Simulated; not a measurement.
# Yb4Cu2Sb4, PBE: a self-consistent calculation at fixed positions

Program: an electronic-structure code (development build), plane waves with its own PAW datasets. The cell is a known structure type with other elements put in, at an estimated volume. It was generated, and needn't be a real material.

## Input

Lengths are in Å, energies in eV and positions fractional. Keys for the starting density, mixing and convergence are left out.

```yaml
crystal:
  lattice:
    - [4.51444951, 0.0, 0.0]
    - [2.25722475, -8.51297842, 0.0]
    - [0.0, 0.0, -7.01643767]
  atoms:
    - { symbol: Yb, position: [0.30247, 0.39506, 0.47018] }
    - { symbol: Yb, position: [0.69753, 0.60494, 0.97018] }
    - { symbol: Yb, position: [0.47879, 0.04242, 0.77876] }
    - { symbol: Yb, position: [0.52121, 0.95758, 0.27876] }
    - { symbol: Cu, position: [0.09896, 0.80208, 0.60448] }
    - { symbol: Cu, position: [0.90104, 0.19792, 0.10448] }
    - { symbol: Sb, position: [0.06721, 0.86558, 0.0] }
    - { symbol: Sb, position: [0.93279, 0.13442, 0.5] }
    - { symbol: Sb, position: [0.32152, 0.35696, 0.98907] }
    - { symbol: Sb, position: [0.67848, 0.64304, 0.48907] }
kpoints:
  mp_grid: { grid: [4, 2, 3], shift: [0.0, 0.5, 0.5] }
magnetization:
  spin_polarized: true
scf:
  occupations: { method: fermi_dirac, width: 0.1344 }
hamiltonian:
  pseudopotentials: { kind: paw }
  xc: pbe
basis:
  ecutwfc: 420
```

## Result

- Free energy: -94375.6419 eV per cell, -9437.5642 eV per atom (its zero depends on the PAW datasets)
- Energy extrapolated to zero smearing: -94375.2265 eV per cell
- Valence electrons: 194
- k-points at the start of the run: 8
- Spin: collinear, with every site's spin moment under 0.01 μB

Electrons near each atom are the smooth valence density's integral over a sphere (radii in Å: Yb 1.40, Cu 1.40, Sb 1.40). The spheres may overlap, only waves up to 11 Å⁻¹ are summed, and the values aren't ionic charges.

| Atom | Electrons |
|---|---|
| Yb 1 | 21.94 |
| Yb 2 | 21.94 |
| Yb 3 | 22.03 |
| Yb 4 | 22.03 |
| Cu 5 | 18.30 |
| Cu 6 | 18.30 |
| Sb 7 | 13.25 |
| Sb 8 | 13.25 |
| Sb 9 | 13.20 |
| Sb 10 | 13.20 |

Long-wave Fourier components of the smooth valence density, as its integral over the cell times exp(-iG·r), in electrons:

| h k l | d, Å | Re | Im |
|---|---|---|---|
| 0 1 0 | 8.513 | 20.8 | 0.00 |
| 0 1 1 | 5.414 | -12.6 | -3.82 |
| 0 1 -1 | 5.414 | 12.6 | -3.82 |
| 1 0 0 | 4.364 | -13.3 | 0.00 |
| 1 1 0 | 4.364 | -13.3 | 0.00 |
| 0 2 0 | 4.256 | 8.99 | 0.00 |
| 1 0 1 | 3.705 | 10.9 | 20.4 |
| 1 0 -1 | 3.705 | -10.9 | 20.4 |
| 1 1 1 | 3.705 | -10.9 | -20.4 |
| 1 1 -1 | 3.705 | 10.9 | -20.4 |
| 0 2 1 | 3.639 | 11.6 | -12.4 |
| 0 2 -1 | 3.639 | -11.6 | -12.4 |
| 1 -1 0 | 3.533 | 13.6 | 0.00 |
| 1 2 0 | 3.533 | 13.6 | 0.00 |

This state isn't known to be the ground state.
